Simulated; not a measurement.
# Te4In2Ag2, r2SCAN: a self-consistent calculation at fixed positions

Program: an electronic-structure code (development build), plane waves with its own PAW datasets. The cell is strained, with displaced atoms. It was generated, and needn't be a real material.

## Input

Lengths are in Å, energies in eV and positions fractional. Keys for the starting density, mixing and convergence are left out.

```yaml
crystal:
  lattice:
    - [0.021789, 6.662842, 0.001111]
    - [6.429351, 0.021789, 0.005109]
    - [3.220562, 3.341226, -6.555845]
  atoms:
    - { symbol: Te, position: [0.345134, 0.347224, 0.745907] }
    - { symbol: Te, position: [0.60845, 0.106373, 0.292414] }
    - { symbol: Te, position: [0.890538, 0.900542, 0.724606] }
    - { symbol: Te, position: [0.170956, 0.65778, 0.205619] }
    - { symbol: In, position: [0.514761, 0.515591, 0.987889] }
    - { symbol: In, position: [0.246344, 0.737637, 0.488213] }
    - { symbol: Ag, position: [0.025965, 0.039321, 0.983547] }
    - { symbol: Ag, position: [0.772991, 0.28132, 0.463144] }
kpoints:
  mp_grid: { grid: [3, 3, 3], shift: [0.5, 0.0, 0.5] }
magnetization:
  spin_polarized: false
scf:
  occupations: { method: fermi_dirac, width: 0.0337 }
  lower_state_search: "off"
hamiltonian:
  pseudopotentials: { kind: paw }
  xc: r2scan
basis:
  ecutwfc: 500
```

## Result

- Free energy: -54412.5930 eV per cell, -6801.5741 eV per atom (its zero depends on the PAW datasets)
- Energy extrapolated to zero smearing: -54412.5930 eV per cell
- Valence electrons: 128
- k-points at the start of the run: 14
- Spin: not polarised

Electrons near each atom are the smooth valence density's integral over a sphere (radii in Å: Te 1.40, In 1.40, Ag 1.40). The spheres may overlap, only waves up to 11 Å⁻¹ are summed, and the values aren't ionic charges.

| Atom | Electrons |
|---|---|
| Te 1 | 14.22 |
| Te 2 | 14.14 |
| Te 3 | 14.10 |
| Te 4 | 14.20 |
| In 5 | 11.33 |
| In 6 | 11.42 |
| Ag 7 | 18.15 |
| Ag 8 | 18.02 |

Long-wave Fourier components of the smooth valence density, as the integral over the cell of the density times exp(-iG·r), in electrons:

| h k l | d, Å | Re | Im |
|---|---|---|---|
| 0 0 1 | 6.559 | -2.07 | -1.29 |
| 1 0 0 | 5.941 | 7.27 | -1.94 |
| 1 0 1 | 5.940 | 9.03 | -6.76 |
| 0 1 0 | 5.777 | 7.87 | -9.02 |
| 0 1 1 | 5.770 | 6.51 | 8.23 |
| 1 1 1 | 4.642 | 0.09 | -12.7 |
| 1 -1 0 | 4.611 | -0.02 | 3.24 |
| 1 1 0 | 3.792 | 46.4 | 30.7 |
| 1 1 2 | 3.787 | 48.7 | -42.6 |
| 1 -1 1 | 3.774 | 43.9 | 51.4 |
| 1 -1 -1 | 3.771 | 44.0 | -48.2 |
| 1 0 -1 | 3.656 | 3.35 | -17.6 |
| 1 0 2 | 3.655 | -3.24 | 0.43 |
| 0 1 -1 | 3.618 | 0.84 | 4.43 |

This state isn't known to be the ground state.
